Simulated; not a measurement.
# NaSiZr2As11, a composed functional: a self-consistent calculation at fixed positions

Program: an electronic-structure code (development build), plane waves with its own PAW datasets. The cell is a known structure type with other elements put in, at an estimated volume. It was generated, and needn't be a real material.

## Input

Lengths are in Å, energies in eV and positions fractional. Keys for the starting density, mixing and convergence are left out.

```yaml
crystal:
  lattice:
    - [5.345201, 3.965221, 0.0]
    - [5.345201, -3.965221, 0.0]
    - [4.03505, 0.0, -8.207529]
  atoms:
    - { symbol: Na, position: [0.0, 0.0, 0.0] }
    - { symbol: Si, position: [0.0, 0.0, 0.5] }
    - { symbol: Zr, position: [0.50534, 0.50534, 0.76385] }
    - { symbol: Zr, position: [0.49466, 0.49466, 0.23615] }
    - { symbol: As, position: [0.5, 0.5, 0.5] }
    - { symbol: As, position: [0.3293, 0.6707, 0.0] }
    - { symbol: As, position: [0.6707, 0.3293, 0.0] }
    - { symbol: As, position: [0.2472, 0.2472, 0.3502] }
    - { symbol: As, position: [0.7528, 0.7528, 0.6498] }
    - { symbol: As, position: [0.267, 0.267, 0.8911] }
    - { symbol: As, position: [0.733, 0.733, 0.1089] }
    - { symbol: As, position: [0.222, 0.8098, 0.6862] }
    - { symbol: As, position: [0.1902, 0.778, 0.3138] }
    - { symbol: As, position: [0.778, 0.1902, 0.3138] }
    - { symbol: As, position: [0.8098, 0.222, 0.6862] }
kpoints:
  mp_grid: { grid: [3, 3, 3], shift: [0.0, 0.0, 0.5] }
magnetization:
  spin_polarized: false
scf:
  occupations: { method: fermi_dirac }
  lower_state_search: "off"
hamiltonian:
  pseudopotentials: { kind: paw }
  xc: { exchange: r2scan, correlation: pbe }
basis:
  ecutwfc: 500
```

## Result

- Free energy: -64009.7640 eV per cell, -4267.3176 eV per atom (its zero depends on the PAW datasets)
- Energy extrapolated to zero smearing: -64009.6181 eV per cell
- Valence electrons: 202
- k-points at the start of the run: 10
- Spin: not polarised

Electrons near each atom are the smooth valence density's integral over a sphere (radii in Å: Na 1.40, Si 1.40, Zr 1.40, As 1.40). The spheres may overlap, only waves up to 11 Å⁻¹ are summed, and the values aren't ionic charges.

| Atom | Electrons |
|---|---|
| Na 1 | 8.61 |
| Si 2 | 3.75 |
| Zr 3 | 11.05 |
| Zr 4 | 11.05 |
| As 5 | 14.10 |
| As 6 | 14.09 |
| As 7 | 14.09 |
| As 8 | 14.05 |
| As 9 | 14.05 |
| As 10 | 14.02 |
| As 11 | 14.02 |
| As 12 | 14.05 |
| As 13 | 14.05 |
| As 14 | 14.05 |
| As 15 | 14.05 |

Long-wave Fourier components of the smooth valence density, as its integral over the cell times exp(-iG·r), in electrons:

| h k l | d, Å | Re | Im |
|---|---|---|---|
| 0 0 1 | 8.207 | 4.40 | 0.00 |
| 0 1 0 | 6.112 | -22.8 | 0.00 |
| 1 0 0 | 6.112 | -22.8 | 0.00 |
| 0 1 1 | 5.735 | -7.89 | 0.00 |
| 1 0 1 | 5.735 | -7.89 | 0.00 |
| 1 1 1 | 5.278 | 2.15 | 0.00 |
| 1 1 0 | 4.797 | 64.9 | 0.00 |
| 0 1 -1 | 4.351 | 0.75 | 0.00 |
| 1 0 -1 | 4.351 | 0.75 | 0.00 |
| 1 1 2 | 4.152 | -11.5 | 0.00 |
| 0 0 2 | 4.104 | -6.46 | 0.00 |
| 1 -1 0 | 3.965 | 30.9 | 0.00 |
| 0 1 2 | 3.961 | 36.5 | 0.00 |
| 1 0 2 | 3.961 | 36.5 | 0.00 |

This state isn't known to be the ground state.
